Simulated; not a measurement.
# Mn2Ni2P2, revPBE: a self-consistent calculation at fixed positions

Program: an electronic-structure code (development build), plane waves with its own PAW datasets. The cell is a known structure type with other elements put in, then strained and with its atoms displaced. It was generated, and needn't be a real material.

## Input

Lengths are in Å, energies in eV and positions fractional. Keys for the starting density, mixing and convergence are left out.

```yaml
crystal:
  lattice:
    - [3.847313, 0.029175, -0.036309]
    - [0.029175, 3.899646, -0.026484]
    - [-0.055039, -0.040146, 5.827981]
  atoms:
    - { symbol: Mn, position: [0.018222, 0.99145, 0.007314] }
    - { symbol: Mn, position: [0.48808, 0.483586, 0.998438] }
    - { symbol: Ni, position: [0.511635, 0.005855, 0.709887] }
    - { symbol: Ni, position: [0.992108, 0.515678, 0.267144] }
    - { symbol: P, position: [0.529411, 0.014374, 0.273875] }
    - { symbol: P, position: [0.015737, 0.49729, 0.720907] }
kpoints:
  mp_grid: { grid: [5, 5, 3], shift: [0.0, 0.5, 0.5] }
magnetization:
  spin_polarized: false
scf:
  occupations: { method: fermi_dirac, width: 0.0475 }
  lower_state_search: "off"
hamiltonian:
  pseudopotentials: { kind: paw }
  xc: revpbe
basis:
  ecutwfc: 420
```

## Result

- Free energy: -21006.9265 eV per cell, -3501.1544 eV per atom (its zero depends on the PAW datasets)
- Energy extrapolated to zero smearing: -21006.8894 eV per cell
- Valence electrons: 76
- k-points at the start of the run: 38
- Spin: not polarised

Electrons near each atom are the smooth valence density's integral over a sphere (radii in Å: Mn 1.40, Ni 1.38, P 1.39). The spheres may overlap, only waves up to 11 Å⁻¹ are summed, and the values aren't ionic charges.

| Atom | Electrons |
|---|---|
| Mn 1 | 14.77 |
| Mn 2 | 14.77 |
| Ni 3 | 17.48 |
| Ni 4 | 17.59 |
| P 5 | 4.52 |
| P 6 | 4.45 |

Long-wave Fourier components of the smooth valence density, as its integral over the cell times exp(-iG·r), in electrons:

| h k l | d, Å | Re | Im |
|---|---|---|---|
| 0 0 1 | 5.827 | 19.7 | -0.93 |
| 0 1 0 | 3.899 | 0.11 | 0.04 |
| 1 0 0 | 3.846 | 0.00 | -0.18 |
| 0 1 -1 | 3.261 | -3.69 | -23.5 |
| 1 0 -1 | 3.238 | 1.65 | 21.8 |
| 0 1 1 | 3.220 | -0.14 | 22.4 |
| 1 0 1 | 3.183 | 2.07 | -26.6 |
| 0 0 2 | 2.913 | -7.51 | -4.48 |
| 1 1 0 | 2.759 | -9.19 | 3.75 |
| 1 -1 0 | 2.718 | -9.03 | -3.08 |
| 1 1 -1 | 2.516 | 23.4 | 0.64 |
| 1 1 1 | 2.472 | 21.9 | 0.65 |
| 1 -1 -1 | 2.467 | 24.8 | -1.59 |
| 1 -1 1 | 2.460 | 20.1 | -1.84 |

This state isn't known to be the ground state.
